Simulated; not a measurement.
# Cs2MoCl6, PBE: a self-consistent calculation at fixed positions

Program: an electronic-structure code (development build), plane waves with its own PAW datasets. The cell matches entry 8102884 of the Crystallography Open Database, at 1.027 times its volume per atom.

## Input

Lengths are in Å, energies in eV and positions fractional. Keys for the starting density, mixing and convergence are left out.

```yaml
crystal:
  lattice:
    - [0.0, 5.1523, 5.1523]
    - [5.1523, 0.0, 5.1523]
    - [5.1523, 5.1523, 0.0]
  atoms:
    - { symbol: Cs, position: [0.25, 0.25, 0.25] }
    - { symbol: Cs, position: [0.75, 0.75, 0.75] }
    - { symbol: Mo, position: [0.0, 0.0, 0.0] }
    - { symbol: Cl, position: [0.2306, 0.7694, 0.2306] }
    - { symbol: Cl, position: [0.2306, 0.7694, 0.7694] }
    - { symbol: Cl, position: [0.7694, 0.2306, 0.7694] }
    - { symbol: Cl, position: [0.7694, 0.2306, 0.2306] }
    - { symbol: Cl, position: [0.2306, 0.2306, 0.7694] }
    - { symbol: Cl, position: [0.7694, 0.7694, 0.2306] }
kpoints:
  mp_grid: { grid: [3, 3, 3], shift: [0.0, 0.0, 0.0] }
magnetization:
  spin_polarized: false
scf:
  occupations: { method: fermi_dirac }
  lower_state_search: "off"
hamiltonian:
  pseudopotentials: { kind: paw }
  xc: pbe
basis:
  ecutwfc: 420
```

## Result

- Free energy: -22787.4364 eV per cell, -2531.9374 eV per atom (its zero depends on the PAW datasets)
- Energy extrapolated to zero smearing: -22787.2687 eV per cell
- Valence electrons: 74
- k-points at the start of the run: 4
- Spin: not polarised

Electrons near each atom are the smooth valence density's integral over a sphere (radii in Å: Cs 1.40, Mo 1.40, Cl 1.28). The spheres may overlap, only waves up to 11 Å⁻¹ are summed, and the values aren't ionic charges.

| Atom | Electrons |
|---|---|
| Cs 1 | 6.69 |
| Cs 2 | 6.69 |
| Mo 3 | 12.63 |
| Cl 4 | 6.24 |
| Cl 5 | 6.24 |
| Cl 6 | 6.24 |
| Cl 7 | 6.24 |
| Cl 8 | 6.24 |
| Cl 9 | 6.24 |

Long-wave Fourier components of the smooth valence density, as its integral over the cell times exp(-iG·r), in electrons:

| h k l | d, Å | Re | Im |
|---|---|---|---|
| 0 0 1 | 5.949 | 15.9 | 0.00 |
| 0 1 0 | 5.949 | 15.9 | 0.00 |
| 1 0 0 | 5.949 | 15.9 | 0.00 |
| 1 1 1 | 5.949 | 15.9 | 0.00 |
| 0 1 1 | 5.152 | 10.6 | 0.00 |
| 1 0 1 | 5.152 | 10.6 | 0.00 |
| 1 1 0 | 5.152 | 10.6 | 0.00 |
| 0 1 -1 | 3.643 | 8.94 | 0.00 |
| 1 0 -1 | 3.643 | 8.94 | 0.00 |
| 1 1 2 | 3.643 | 8.94 | 0.00 |
| 1 2 1 | 3.643 | 8.94 | 0.00 |
| 1 -1 0 | 3.643 | 8.94 | 0.00 |
| 2 1 1 | 3.643 | 8.94 | 0.00 |
| 0 1 2 | 3.107 | 6.97 | 0.00 |

This state isn't known to be the ground state.
